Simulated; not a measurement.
# Fe2Cl2O2, PBE with spin-orbit coupling: a self-consistent calculation at fixed positions

Program: an electronic-structure code (development build), plane waves with its own PAW datasets. The cell is strained, with displaced atoms. It was generated, and needn't be a real material.

## Input

Lengths are in Å, energies in eV and positions fractional. Keys for the starting density, mixing and convergence are left out.

```yaml
crystal:
  lattice:
    - [3.851385, -0.016392, -0.119901]
    - [-0.03344, 7.696478, -0.237163]
    - [-0.105512, -0.102306, 3.383539]
  atoms:
    - { symbol: Fe, position: [0.974278, 0.112986, 0.508329], spin: 4, spin_axis: [-0.03115, -0.03021, 0.99906] }
    - { symbol: Fe, position: [0.51795, 0.880954, 0.996341], spin: -4, spin_axis: [-0.03115, -0.03021, 0.99906] }
    - { symbol: Cl, position: [0.039098, 0.295431, 0.06319] }
    - { symbol: Cl, position: [0.506361, 0.700414, 0.470475] }
    - { symbol: O, position: [0.018868, 0.893146, 0.972331] }
    - { symbol: O, position: [0.516219, 0.096127, 0.485715] }
kpoints:
  mp_grid: { grid: [5, 3, 5], shift: [0.5, 0.5, 0.0] }
magnetization:
  noncollinear: true
  spin_orbit: true
scf:
  occupations: { method: fermi_dirac }
hamiltonian:
  pseudopotentials: { kind: paw_fr }
  xc: pbe
basis:
  ecutwfc: 420
```

## Result

- Free energy: -12254.8701 eV per cell, -2042.4783 eV per atom (its zero depends on the PAW datasets)
- Energy extrapolated to zero smearing: -12254.7782 eV per cell
- Valence electrons: 58
- k-points at the start of the run: 75
- Spin: spinor wavefunctions
- Total spin moment of the cell: about (0.1, 0.2, 0.1) μB

Electrons near each atom are the smooth valence density's integral over a sphere (radii in Å: Fe 1.40, Cl 1.28, O 0.95). The spheres may overlap, only waves up to 11 Å⁻¹ are summed, and the values aren't ionic charges. The spin moments are the program's own, under a smooth weight round each atom that overlaps its neighbours', so an atom can show some of a neighbour's spin and they needn't add up to the total.

| Atom | Electrons | Spin moment (x, y, z), μB |
|---|---|---|
| Fe 1 | 16.06 | -0.23, 0.43, 2.93 |
| Fe 2 | 15.94 | 0.33, -0.28, -2.93 |
| Cl 3 | 6.32 | -0.02, 0.04, 0.24 |
| Cl 4 | 6.33 | 0.03, -0.02, -0.24 |
| O 5 | 5.59 | 0.04, -0.03, -0.34 |
| O 6 | 5.63 | -0.03, 0.07, 0.43 |

Long-wave Fourier components of the smooth valence density, as its integral over the cell times exp(-iG·r), in electrons:

| h k l | d, Å | Re | Im |
|---|---|---|---|
| 0 1 0 | 7.685 | 27.8 | 0.69 |
| 1 0 0 | 3.846 | -0.20 | 2.48 |
| 0 2 0 | 3.843 | -1.95 | 0.12 |
| 1 -1 0 | 3.455 | 0.31 | 20.7 |
| 1 1 0 | 3.423 | 0.07 | -15.2 |
| 0 0 1 | 3.374 | -0.28 | -1.05 |
| 0 1 -1 | 3.162 | 0.91 | 12.4 |
| 0 1 1 | 3.022 | -1.54 | 15.3 |
| 1 -2 0 | 2.734 | -1.59 | 10.8 |
| 1 2 0 | 2.703 | 2.07 | -8.98 |
| 1 0 -1 | 2.619 | -7.14 | -2.94 |
| 0 2 -1 | 2.616 | -0.81 | 29.6 |
| 0 3 0 | 2.562 | -10.4 | -0.78 |
| 1 1 -1 | 2.510 | -11.4 | -2.35 |

This state isn't known to be the ground state.
